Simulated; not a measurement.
# TlSe2Co2Ru2Zn6, r2SCAN +U: a self-consistent calculation at fixed positions

Program: an electronic-structure code (development build), plane waves with its own PAW datasets. The cell is a stack of two films. It was generated, and needn't be a real material.

## Input

Lengths are in Å, energies in eV and positions fractional. Keys for the starting density, mixing and convergence are left out.

```yaml
crystal:
  lattice:
    - [3.751428, 0.005557, 0.000112]
    - [0.005557, 3.751787, 0.002508]
    - [0.000445, 0.009935, 14.80882]
  atoms:
    - { symbol: Tl, position: [0.608601, 0.841344, 0.271053] }
    - { symbol: Se, position: [0.1114, 0.374876, 0.402502] }
    - { symbol: Se, position: [0.128095, 0.346678, 0.144216] }
    - { symbol: Co, position: [0.108237, 0.843316, 0.044776] }
    - { symbol: Co, position: [0.604688, 0.363745, 0.0447] }
    - { symbol: Ru, position: [0.518088, 0.53029, 0.800284] }
    - { symbol: Ru, position: [0.047715, 0.073057, 0.529117] }
    - { symbol: Zn, position: [0.006223, 0.538907, 0.920047] }
    - { symbol: Zn, position: [0.532595, 0.028173, 0.919596] }
    - { symbol: Zn, position: [0.058353, 0.544716, 0.664436] }
    - { symbol: Zn, position: [0.552369, 0.02631, 0.664568] }
    - { symbol: Zn, position: [0.030888, 0.059638, 0.792153] }
    - { symbol: Zn, position: [0.513868, 0.54312, 0.536572] }
kpoints:
  mp_grid: { grid: [5, 5, 2], shift: [0.0, 0.0, 0.5] }
magnetization:
  spin_polarized: false
scf:
  occupations: { method: fermi_dirac, width: 0.0726 }
  lower_state_search: "off"
hamiltonian:
  pseudopotentials: { kind: paw }
  xc: r2scan
  hubbard:
    projectors: all-electron-ortho-atomic
    sites: [{ species: Co, l: d, u_eff: 6.44 }]
basis:
  ecutwfc: 500
```

## Result

- Free energy: -64404.6999 eV per cell, -4954.2077 eV per atom (its zero depends on the PAW datasets)
- Energy extrapolated to zero smearing: -64404.6505 eV per cell
- Valence electrons: 183
- k-points at the start of the run: 25
- Spin: not polarised

Electrons near each atom are the smooth valence density's integral over a sphere (radii in Å: Tl 1.40, Se 1.40, Co 1.39, Ru 1.40, Zn 1.40). The spheres may overlap, only waves up to 11 Å⁻¹ are summed, and the values aren't ionic charges.

| Atom | Electrons |
|---|---|
| Tl 1 | 11.21 |
| Se 2 | 15.24 |
| Se 3 | 15.33 |
| Co 4 | 16.81 |
| Co 5 | 16.82 |
| Ru 6 | 15.29 |
| Ru 7 | 15.33 |
| Zn 8 | 11.79 |
| Zn 9 | 11.71 |
| Zn 10 | 11.55 |
| Zn 11 | 11.55 |
| Zn 12 | 11.61 |
| Zn 13 | 11.47 |

Eigenvalues of the Hubbard occupation matrices (for one spin):

- Co 4 3d: 0.15 0.93 0.94 0.97 0.98
- Co 5 3d: 0.20 0.93 0.94 0.96 0.98

Long-wave Fourier components of the smooth valence density, as its integral over the cell times exp(-iG·r), in electrons:

| h k l | d, Å | Re | Im |
|---|---|---|---|
| 0 0 1 | 14.809 | 17.0 | 20.2 |
| 0 0 2 | 7.404 | 21.1 | -11.3 |
| 0 0 3 | 4.936 | -0.33 | -12.1 |
| 0 1 0 | 3.752 | -13.5 | -12.8 |
| 1 0 0 | 3.751 | 10.5 | -13.5 |
| 0 0 4 | 3.702 | 2.75 | -17.3 |
| 0 1 1 | 3.638 | -6.86 | 7.55 |
| 1 0 1 | 3.637 | -10.0 | -3.57 |
| 1 0 -1 | 3.636 | 1.58 | 11.7 |
| 0 1 -1 | 3.636 | 3.57 | -0.82 |
| 0 1 2 | 3.349 | -6.44 | -8.18 |
| 1 0 2 | 3.346 | 4.60 | -8.35 |
| 1 0 -2 | 3.346 | 13.9 | -3.90 |
| 0 1 -2 | 3.345 | -1.54 | -5.87 |

This state isn't known to be the ground state.
